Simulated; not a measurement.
# Li2O3Pr, a composed functional: a self-consistent calculation at fixed positions

Program: an electronic-structure code (development build), plane waves with its own PAW datasets. The cell is strained, with displaced atoms. It was generated, and needn't be a real material.

## Input

Lengths are in Å, energies in eV and positions fractional. Keys for the starting density, mixing and convergence are left out.

```yaml
crystal:
  lattice:
    - [-0.077645, 4.298599, 0.031974]
    - [4.747982, -2.232766, -0.091007]
    - [0.054765, -0.025091, -3.380063]
  atoms:
    - { symbol: Li, position: [0.662872, 0.315677, 0.512729] }
    - { symbol: Li, position: [0.342596, 0.679724, 0.490235] }
    - { symbol: O, position: [0.494243, 0.996204, 0.007187] }
    - { symbol: O, position: [0.865767, 0.719083, 0.492715] }
    - { symbol: O, position: [0.130814, 0.282907, 0.514683] }
    - { symbol: Pr, position: [0.992875, 0.008832, 0.001467], spin: 2.0 }
kpoints:
  mp_grid: { grid: [3, 2, 3], shift: [0, 0, 0] }
magnetization:
  spin_polarized: true
scf:
  occupations: { method: gaussian, width: 0.1131 }
hamiltonian:
  pseudopotentials: { kind: paw }
  xc:
    exchange: pbe
    correlation: pbe
    exx: { coeff: 0.351, omega: 0.275 }
basis:
  ecutwfc: 420
```

## Result

The hybrid ran on the mesh above. Its free energy and density were then corrected to a 5×4×5 mesh, by adding the change that a PBE run showed between the two meshes.

- Free energy: -9056.9726 eV per cell, -1509.4954 eV per atom (its zero depends on the PAW datasets)
- Valence electrons: 37
- k-points at the start of the run: 10
- Spin: collinear
- Total spin moment of the cell: about 1.0 μB

Electrons near each atom are the smooth valence density's integral over a sphere (radii in Å: Li 1.40, O 0.95, Pr 1.40). The spheres may overlap, only waves up to 11 Å⁻¹ are summed, and the values aren't ionic charges. The spin moments are the program's own, from other spheres that don't overlap.

| Atom | Electrons | Spin moment, μB |
|---|---|---|
| Li 1 | 3.31 | 0.00 |
| Li 2 | 3.36 | 0.00 |
| O 3 | 5.79 | -0.04 |
| O 4 | 5.80 | -0.04 |
| O 5 | 5.84 | -0.04 |
| Pr 6 | 10.92 | 1.01 |

Long-wave Fourier components of the smooth valence density, as its integral over the cell times exp(-iG·r), in electrons:

| h k l | d, Å | Re | Im |
|---|---|---|---|
| 0 1 0 | 4.705 | 10.2 | -0.34 |
| 1 -1 0 | 3.962 | 6.18 | 0.87 |
| 1 0 0 | 3.857 | 6.98 | 0.27 |
| 0 0 1 | 3.378 | -2.56 | -0.01 |
| 0 1 1 | 2.787 | 13.4 | -0.48 |
| 0 1 -1 | 2.704 | 11.3 | 0.12 |
| 1 -1 -1 | 2.605 | -2.54 | 0.02 |
| 1 -2 0 | 2.577 | -3.92 | 0.39 |
| 1 0 1 | 2.542 | -3.28 | 0.21 |
| 1 0 -1 | 2.541 | -3.70 | -0.31 |
| 1 -1 1 | 2.538 | -3.07 | 0.46 |
| 1 1 0 | 2.492 | -3.41 | -0.33 |
| 0 2 0 | 2.353 | -1.80 | -0.21 |
| 2 -1 0 | 2.148 | 16.0 | 0.60 |

This state isn't known to be the ground state. An open f shell has many self-consistent states, and a run often ends in a higher one.
